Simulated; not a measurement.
# CoS4Cu2Sn, r2SCAN: a self-consistent calculation at fixed positions

Program: an electronic-structure code (development build), plane waves with its own PAW datasets. The cell is a known structure type with other elements put in, then strained and with its atoms displaced. It was generated, and needn't be a real material.

## Input

Lengths are in Å, energies in eV and positions fractional. Keys for the starting density, mixing and convergence are left out.

```yaml
crystal:
  lattice:
    - [-0.139079, 5.256816, 0.048131]
    - [5.233341, -0.139079, -0.079039]
    - [2.625271, 2.511285, -5.120537]
  atoms:
    - { symbol: Co, position: [0.975818, 0.991339, 0.001395] }
    - { symbol: S, position: [0.359247, 0.405848, 0.739205] }
    - { symbol: S, position: [0.591311, 0.128228, 0.278565] }
    - { symbol: S, position: [0.878451, 0.899195, 0.712311] }
    - { symbol: S, position: [0.102736, 0.607623, 0.255229] }
    - { symbol: Cu, position: [0.743259, 0.243754, 0.51968] }
    - { symbol: Cu, position: [0.264259, 0.756821, 0.478246] }
    - { symbol: Sn, position: [0.476772, 0.503256, 0.027623] }
kpoints:
  mp_grid: { grid: [4, 4, 4], shift: [0.5, 0.5, 0.0] }
magnetization:
  spin_polarized: false
scf:
  occupations: { method: fermi_dirac, width: 0.0436 }
  lower_state_search: "off"
hamiltonian:
  pseudopotentials: { kind: paw }
  xc: r2scan
basis:
  ecutwfc: 500
```

## Result

- Free energy: -28056.3238 eV per cell, -3507.0405 eV per atom (its zero depends on the PAW datasets)
- Energy extrapolated to zero smearing: -28056.3014 eV per cell
- Valence electrons: 93
- k-points at the start of the run: 32
- Spin: not polarised

Electrons near each atom are the smooth valence density's integral over a sphere (radii in Å: Co 1.39, S 1.32, Cu 1.40, Sn 1.40). The spheres may overlap, only waves up to 11 Å⁻¹ are summed, and the values aren't ionic charges.

| Atom | Electrons |
|---|---|
| Co 1 | 16.54 |
| S 2 | 5.62 |
| S 3 | 5.79 |
| S 4 | 5.70 |
| S 5 | 5.79 |
| Cu 6 | 19.23 |
| Cu 7 | 19.20 |
| Sn 8 | 12.78 |

Long-wave Fourier components of the smooth valence density, as the integral over the cell of the density times exp(-iG·r), in electrons:

| h k l | d, Å | Re | Im |
|---|---|---|---|
| 0 0 1 | 5.103 | -10.2 | -2.28 |
| 0 1 1 | 4.709 | 5.81 | 3.03 |
| 1 0 0 | 4.702 | 2.00 | 0.09 |
| 1 0 1 | 4.636 | 1.95 | 2.05 |
| 0 1 0 | 4.597 | 5.01 | 0.74 |
| 1 -1 0 | 3.805 | -8.70 | 4.17 |
| 1 1 1 | 3.610 | -8.73 | 3.48 |
| 1 -1 -1 | 3.102 | 51.3 | -7.62 |
| 1 -1 1 | 3.002 | 47.6 | 10.8 |
| 1 1 2 | 2.959 | 49.6 | -9.87 |
| 1 1 0 | 2.935 | 48.4 | 12.8 |
| 0 1 2 | 2.890 | 0.36 | 3.31 |
| 1 0 -1 | 2.878 | 10.3 | -1.43 |
| 1 0 2 | 2.833 | 10.2 | 2.57 |

This state isn't known to be the ground state. Spin polarisation was switched off, and a magnetic state may lie much lower.
